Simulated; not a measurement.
# SnSe4Cu2Hg, PBE: a self-consistent calculation at fixed positions

Program: an electronic-structure code (development build), plane waves with its own PAW datasets. The cell is a slab in vacuum. It was generated, and needn't be a real material.

## Input

Lengths are in Å, energies in eV and positions fractional. Keys for the starting density, mixing and convergence are left out.

```yaml
crystal:
  lattice:
    - [5.889786, 0.0, 0.0]
    - [-0.020484, -5.899828, 0.0]
    - [0.0, 0.0, 13.189928]
  atoms:
    - { symbol: Sn, position: [0.697113, 0.698561, 0.170889] }
    - { symbol: Se, position: [0.446238, 0.452599, 0.046471] }
    - { symbol: Se, position: [0.458695, 0.933499, 0.290911] }
    - { symbol: Se, position: [0.934277, 0.943386, 0.050931] }
    - { symbol: Se, position: [0.937427, 0.449616, 0.29084] }
    - { symbol: Cu, position: [0.698021, 0.191423, 0.388967] }
    - { symbol: Cu, position: [0.203427, 0.693486, 0.393312] }
    - { symbol: Hg, position: [0.191569, 0.193672, 0.170096] }
kpoints:
  mp_grid: { grid: [3, 3, 1], shift: [0.5, 0.5, 0.0] }
magnetization:
  spin_polarized: false
scf:
  occupations: { method: fermi_dirac }
  lower_state_search: "off"
hamiltonian:
  pseudopotentials: { kind: paw }
  xc: pbe
basis:
  ecutwfc: 420
```

## Result

- Free energy: -54962.9553 eV per cell, -6870.3694 eV per atom (its zero depends on the PAW datasets)
- Energy extrapolated to zero smearing: -54962.9306 eV per cell
- Valence electrons: 136
- k-points at the start of the run: 5
- Spin: not polarised

Electrons near each atom are the smooth valence density's integral over a sphere (radii in Å: Sn 1.40, Se 1.40, Cu 1.40, Hg 1.40). The spheres may overlap, only waves up to 11 Å⁻¹ are summed, and the values aren't ionic charges.

| Atom | Electrons |
|---|---|
| Sn 1 | 12.28 |
| Se 2 | 14.85 |
| Se 3 | 15.10 |
| Se 4 | 14.91 |
| Se 5 | 15.08 |
| Cu 6 | 18.23 |
| Cu 7 | 18.18 |
| Hg 8 | 18.60 |

Long-wave Fourier components of the smooth valence density, as its integral over the cell times exp(-iG·r), in electrons:

| h k l | d, Å | Re | Im |
|---|---|---|---|
| 0 0 1 | 13.190 | 8.92 | -92.1 |
| 0 0 2 | 6.595 | -10.6 | 7.20 |
| 0 1 0 | 5.900 | 1.72 | -2.98 |
| 1 0 0 | 5.890 | 0.83 | -2.52 |
| 0 1 1 | 5.386 | -2.37 | -4.54 |
| 0 1 -1 | 5.386 | 3.99 | -0.47 |
| 1 0 1 | 5.378 | -0.92 | -2.93 |
| 1 0 -1 | 5.378 | 3.28 | -0.36 |
| 0 1 2 | 4.397 | -5.80 | 0.59 |
| 0 1 -2 | 4.397 | 2.58 | 5.11 |
| 0 0 3 | 4.397 | 23.7 | -29.7 |
| 1 0 2 | 4.393 | -5.56 | -2.29 |
| 1 0 -2 | 4.393 | 3.04 | 4.04 |
| 1 -1 0 | 4.176 | -7.14 | 4.27 |

This state isn't known to be the ground state.
